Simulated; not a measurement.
# Pb7Se7, PBE: a self-consistent calculation at fixed positions

Program: an electronic-structure code (development build), plane waves with its own PAW datasets. The cell is a slab in vacuum. It was generated, and needn't be a real material.

## Input

Lengths are in Å, energies in eV and positions fractional. Keys for the starting density, mixing and convergence are left out.

```yaml
crystal:
  lattice:
    - [4.332894, 0.0, 0.0]
    - [2.20299, -3.756694, 0.0]
    - [0.0, 0.0, 34.622642]
  atoms:
    - { symbol: Pb, position: [0.237965, 0.273354, 0.077921] }
    - { symbol: Pb, position: [0.515501, 0.629384, 0.183608] }
    - { symbol: Pb, position: [0.909107, 0.88406, 0.283656] }
    - { symbol: Pb, position: [0.154219, 0.333323, 0.378176] }
    - { symbol: Pb, position: [0.497686, 0.776295, 0.492119] }
    - { symbol: Pb, position: [0.835519, 0.998907, 0.589586] }
    - { symbol: Pb, position: [0.221894, 0.258161, 0.704129] }
    - { symbol: Se, position: [0.625378, 0.50322, 0.033039] }
    - { symbol: Se, position: [0.930382, 0.967769, 0.124272] }
    - { symbol: Se, position: [0.216781, 0.319388, 0.237472] }
    - { symbol: Se, position: [0.482246, 0.579748, 0.332518] }
    - { symbol: Se, position: [0.866138, 0.931929, 0.433696] }
    - { symbol: Se, position: [0.313977, 0.194216, 0.540993] }
    - { symbol: Se, position: [0.579166, 0.60477, 0.645662] }
kpoints:
  mp_grid: { grid: [5, 5, 1], shift: [0.0, 0.5, 0.0] }
magnetization:
  spin_polarized: false
scf:
  occupations: { method: fermi_dirac }
  lower_state_search: "off"
hamiltonian:
  pseudopotentials: { kind: paw }
  xc: pbe
basis:
  ecutwfc: 420
```

## Result

- Free energy: -121631.0765 eV per cell, -8687.9340 eV per atom (its zero depends on the PAW datasets)
- Energy extrapolated to zero smearing: -121630.9754 eV per cell
- Valence electrons: 210
- k-points at the start of the run: 13
- Spin: not polarised

Electrons near each atom are the smooth valence density's integral over a sphere (radii in Å: Pb 1.40, Se 1.40). The spheres may overlap, only waves up to 11 Å⁻¹ are summed, and the values aren't ionic charges.

| Atom | Electrons |
|---|---|
| Pb 1 | 11.92 |
| Pb 2 | 11.84 |
| Pb 3 | 11.98 |
| Pb 4 | 11.92 |
| Pb 5 | 12.10 |
| Pb 6 | 11.94 |
| Pb 7 | 11.79 |
| Se 8 | 14.84 |
| Se 9 | 14.94 |
| Se 10 | 15.03 |
| Se 11 | 15.09 |
| Se 12 | 14.92 |
| Se 13 | 15.31 |
| Se 14 | 14.85 |

Long-wave Fourier components of the smooth valence density, as its integral over the cell times exp(-iG·r), in electrons:

| h k l | d, Å | Re | Im |
|---|---|---|---|
| 0 0 1 | 34.623 | -44.1 | -56.4 |
| 0 0 2 | 17.311 | 5.92 | -43.0 |
| 0 0 3 | 11.541 | 16.0 | -8.41 |
| 0 0 4 | 8.656 | -5.34 | -13.7 |
| 0 0 5 | 6.925 | -12.3 | -14.6 |
| 0 0 6 | 5.770 | -0.46 | -15.6 |
| 0 0 7 | 4.946 | -0.95 | 3.39 |
| 0 0 8 | 4.328 | -4.77 | -4.53 |
| 0 0 9 | 3.847 | 8.90 | -7.82 |
| 1 1 0 | 3.769 | -1.52 | -3.11 |
| 0 1 0 | 3.757 | -5.84 | -5.65 |
| 1 1 1 | 3.747 | 28.4 | -16.8 |
| 1 1 -1 | 3.747 | 0.67 | 3.91 |
| 1 0 0 | 3.738 | -13.1 | -7.62 |

This state isn't known to be the ground state.
